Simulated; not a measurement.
# V2F4, PBE +U: a self-consistent calculation at fixed positions

Program: an electronic-structure code (development build), plane waves with its own PAW datasets. The cell is a known structure type with other elements put in, at an estimated volume. It was generated, and needn't be a real material.

## Input

Lengths are in Å, energies in eV and positions fractional. Keys for the starting density, mixing and convergence are left out.

```yaml
crystal:
  lattice:
    - [4.94976137, 0.0, 0.0]
    - [0.0, 4.94976137, 0.0]
    - [0.0, 0.0, 3.25373394]
  atoms:
    - { symbol: V, position: [0.0, 0.0, 0.0], spin: 3.0 }
    - { symbol: V, position: [0.5, 0.5, 0.5], spin: 3.0 }
    - { symbol: F, position: [0.304, 0.304, 0.0] }
    - { symbol: F, position: [0.696, 0.696, 0.0] }
    - { symbol: F, position: [0.804, 0.196, 0.5] }
    - { symbol: F, position: [0.196, 0.804, 0.5] }
kpoints:
  mp_grid: { grid: [4, 4, 6], shift: [0.5, 0.5, 0.0] }
magnetization:
  spin_polarized: true
scf:
  occupations: { method: fermi_dirac, width: 0.0405 }
  lower_state_search: full
hamiltonian:
  pseudopotentials: { kind: paw }
  xc: pbe
  hubbard:
    projectors: all-electron-ortho-atomic
    sites: [{ species: V, l: d, u_eff: 1.67 }]
basis:
  ecutwfc: 420
```

## Result

- Free energy: -9061.0005 eV per cell, -1510.1668 eV per atom (its zero depends on the PAW datasets)
- Energy extrapolated to zero smearing: -9061.0005 eV per cell
- Valence electrons: 54
- k-points at the start of the run: 48 (the crystal's symmetry wasn't imposed)
- Spin: collinear
- Total spin moment of the cell: about 0.0 μB

Electrons near each atom are the smooth valence density's integral over a sphere (radii in Å: V 1.40, F 0.96). The spheres may overlap, only waves up to 11 Å⁻¹ are summed, and the values aren't ionic charges. The spin moments are the program's own, from other spheres that don't overlap.

| Atom | Electrons | Spin moment, μB |
|---|---|---|
| V 1 | 12.05 | -2.29 |
| V 2 | 12.05 | 2.29 |
| F 3 | 6.74 | 0.01 |
| F 4 | 6.74 | 0.01 |
| F 5 | 6.74 | -0.01 |
| F 6 | 6.74 | -0.01 |

Long-wave Fourier components of the smooth valence density, as its integral over the cell times exp(-iG·r), in electrons:

| h k l | d, Å | Re | Im |
|---|---|---|---|
| 1 1 0 | 3.500 | 20.9 | 0.00 |
| 1 -1 0 | 3.500 | 20.9 | 0.00 |
| 0 1 1 | 2.719 | 8.73 | 0.00 |
| 0 1 -1 | 2.719 | 8.73 | 0.00 |
| 1 0 1 | 2.719 | 8.73 | 0.00 |
| 1 0 -1 | 2.719 | 8.73 | 0.00 |
| 0 2 0 | 2.475 | -0.56 | 0.00 |
| 2 0 0 | 2.475 | -0.56 | 0.00 |
| 1 1 1 | 2.383 | -16.8 | 0.00 |
| 1 1 -1 | 2.383 | -16.8 | 0.00 |
| 1 -1 1 | 2.383 | 16.8 | 0.00 |
| 1 -1 -1 | 2.383 | 16.8 | 0.00 |
| 1 2 0 | 2.214 | 10.5 | 0.00 |
| 1 -2 0 | 2.214 | -10.5 | 0.00 |

This state isn't known to be the ground state.
